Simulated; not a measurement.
# Pb2Ga4O8As, a composed functional: a self-consistent calculation at fixed positions

Program: an electronic-structure code (development build), plane waves with its own PAW datasets. The cell is a crystal's, with a point defect. It was generated, and needn't be a real material.

## Input

Lengths are in Å, energies in eV and positions fractional. Keys for the starting density, mixing and convergence are left out.

```yaml
crystal:
  lattice:
    - [2.878786, 0.005714, 4.614874]
    - [0.010654, 8.650896, 0.004064]
    - [-2.555252, -0.000979, 4.61871]
  atoms:
    - { symbol: Pb, position: [0.049139, 0.245721, 0.971128] }
    - { symbol: Pb, position: [0.945678, 0.754699, 0.034222] }
    - { symbol: Ga, position: [0.356762, 0.056836, 0.361255] }
    - { symbol: Ga, position: [0.677135, 0.951506, 0.715118] }
    - { symbol: Ga, position: [0.644333, 0.561769, 0.718658] }
    - { symbol: Ga, position: [0.350698, 0.449723, 0.339973] }
    - { symbol: O, position: [0.359806, 0.059606, 0.007123] }
    - { symbol: O, position: [0.366576, 0.443501, 0.974273] }
    - { symbol: O, position: [0.006758, 0.994473, 0.673005] }
    - { symbol: O, position: [0.992256, 0.511016, 0.658598] }
    - { symbol: O, position: [0.629382, 0.837157, 0.375473] }
    - { symbol: O, position: [0.631582, 0.561636, 0.36499] }
    - { symbol: O, position: [0.633242, 0.757338, 0.861434] }
    - { symbol: O, position: [0.380189, 0.242228, 0.514723] }
    - { symbol: As, position: [0.183824, 0.734994, 0.421358] }
kpoints:
  mp_grid: { grid: [4, 2, 4], shift: [0.5, 0.0, 0.0] }
magnetization:
  spin_polarized: false
scf:
  occupations: { method: fermi_dirac }
  lower_state_search: "off"
hamiltonian:
  pseudopotentials: { kind: paw }
  xc: { exchange: r2scan, correlation: pbesol }
basis:
  ecutwfc: 500
```

## Result

- Free energy: -48479.1616 eV per cell, -3231.9441 eV per atom (its zero depends on the PAW datasets)
- Energy extrapolated to zero smearing: -48479.1024 eV per cell
- Valence electrons: 143
- k-points at the start of the run: 16
- Spin: not polarised

Electrons near each atom are the smooth valence density's integral over a sphere (radii in Å: Pb 1.40, Ga 1.40, O 0.95, As 1.40). The spheres may overlap, only waves up to 11 Å⁻¹ are summed, and the values aren't ionic charges.

| Atom | Electrons |
|---|---|
| Pb 1 | 11.86 |
| Pb 2 | 12.26 |
| Ga 3 | 12.78 |
| Ga 4 | 13.17 |
| Ga 5 | 13.45 |
| Ga 6 | 12.78 |
| O 7 | 5.73 |
| O 8 | 5.78 |
| O 9 | 5.82 |
| O 10 | 5.76 |
| O 11 | 5.71 |
| O 12 | 5.75 |
| O 13 | 5.84 |
| O 14 | 5.75 |
| As 15 | 13.92 |

Long-wave Fourier components of the smooth valence density, as its integral over the cell times exp(-iG·r), in electrons:

| h k l | d, Å | Re | Im |
|---|---|---|---|
| 0 1 0 | 8.651 | -2.37 | 18.0 |
| 1 0 0 | 4.753 | -10.9 | -10.1 |
| 1 0 1 | 4.617 | -13.0 | 16.9 |
| 0 0 1 | 4.613 | -11.7 | 4.24 |
| 0 2 0 | 4.325 | 9.97 | -3.76 |
| 1 1 0 | 4.170 | -18.7 | 4.56 |
| 1 -1 0 | 4.161 | 24.1 | -3.54 |
| 1 1 1 | 4.075 | 1.43 | -11.5 |
| 0 1 -1 | 4.073 | 3.96 | -10.5 |
| 1 -1 1 | 4.072 | -2.27 | 15.0 |
| 0 1 1 | 4.067 | -0.27 | -4.78 |
| 1 2 0 | 3.203 | -28.4 | 5.58 |
| 1 -2 0 | 3.195 | -21.2 | 4.42 |
| 1 2 1 | 3.158 | -27.2 | -0.57 |

This state isn't known to be the ground state.
